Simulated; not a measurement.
# O6Rb2Na4Si2, PBE: a self-consistent calculation at fixed positions

Program: an electronic-structure code (development build), plane waves with its own PAW datasets. The cell is a known structure type with other elements put in, then strained and with its atoms displaced. It was generated, and needn't be a real material.

## Input

Lengths are in Å, energies in eV and positions fractional. Keys for the starting density, mixing and convergence are left out.

```yaml
crystal:
  lattice:
    - [6.379854, 0.003711, -0.001645]
    - [0.003437, 5.906206, 0.003891]
    - [-0.001489, 0.003801, 5.761294]
  atoms:
    - { symbol: O, position: [0.254731, 0.936142, 0.649199] }
    - { symbol: O, position: [0.236772, 0.536721, 0.661784] }
    - { symbol: O, position: [0.756436, 0.033659, 0.334646] }
    - { symbol: O, position: [0.75289, 0.467314, 0.338048] }
    - { symbol: Rb, position: [0.749123, 0.752651, 0.870091] }
    - { symbol: Rb, position: [0.234166, 0.264798, 0.136507] }
    - { symbol: O, position: [0.233313, 0.742112, 0.03273] }
    - { symbol: O, position: [0.749091, 0.266079, 0.965968] }
    - { symbol: Na, position: [0.475133, 0.71464, 0.354026] }
    - { symbol: Na, position: [0.004018, 0.751083, 0.354943] }
    - { symbol: Na, position: [0.985226, 0.273237, 0.623645] }
    - { symbol: Na, position: [0.524482, 0.234223, 0.632566] }
    - { symbol: Si, position: [0.260842, 0.745709, 0.797705] }
    - { symbol: Si, position: [0.746866, 0.252104, 0.203943] }
kpoints:
  mp_grid: { grid: [3, 3, 3], shift: [0.5, 0.0, 0.5] }
magnetization:
  spin_polarized: false
scf:
  occupations: { method: fermi_dirac }
  lower_state_search: "off"
hamiltonian:
  pseudopotentials: { kind: paw }
  xc: pbe
basis:
  ecutwfc: 420
```

## Result

- Free energy: -17159.4866 eV per cell, -1225.6776 eV per atom (its zero depends on the PAW datasets)
- Energy extrapolated to zero smearing: -17159.4444 eV per cell
- Valence electrons: 98
- k-points at the start of the run: 14
- Spin: not polarised

Electrons near each atom are the smooth valence density's integral over a sphere (radii in Å: O 0.95, Rb 1.40, Na 1.40, Si 1.40). The spheres may overlap, only waves up to 11 Å⁻¹ are summed, and the values aren't ionic charges.

| Atom | Electrons |
|---|---|
| O 1 | 5.96 |
| O 2 | 5.92 |
| O 3 | 5.88 |
| O 4 | 5.90 |
| Rb 5 | 7.51 |
| Rb 6 | 7.51 |
| O 7 | 6.02 |
| O 8 | 6.00 |
| Na 9 | 8.37 |
| Na 10 | 8.42 |
| Na 11 | 8.39 |
| Na 12 | 8.34 |
| Si 13 | 9.77 |
| Si 14 | 9.13 |

Long-wave Fourier components of the smooth valence density, as its integral over the cell times exp(-iG·r), in electrons:

| h k l | d, Å | Re | Im |
|---|---|---|---|
| 1 0 0 | 6.380 | 1.74 | 0.59 |
| 0 1 0 | 5.906 | -3.92 | 1.17 |
| 0 0 1 | 5.761 | -11.1 | -1.62 |
| 1 1 0 | 4.337 | 11.1 | 1.04 |
| 1 -1 0 | 4.332 | -12.4 | 0.81 |
| 1 0 -1 | 4.277 | -8.49 | 1.24 |
| 1 0 1 | 4.275 | 8.68 | -0.77 |
| 0 1 1 | 4.127 | 7.82 | 1.66 |
| 0 1 -1 | 4.121 | -7.68 | -0.15 |
| 1 1 1 | 3.466 | -0.41 | -1.29 |
| 1 -1 -1 | 3.464 | 0.77 | 4.07 |
| 1 1 -1 | 3.464 | -0.30 | 2.33 |
| 1 -1 1 | 3.460 | 1.61 | -4.21 |
| 2 0 0 | 3.190 | -13.0 | -0.84 |

This state isn't known to be the ground state.
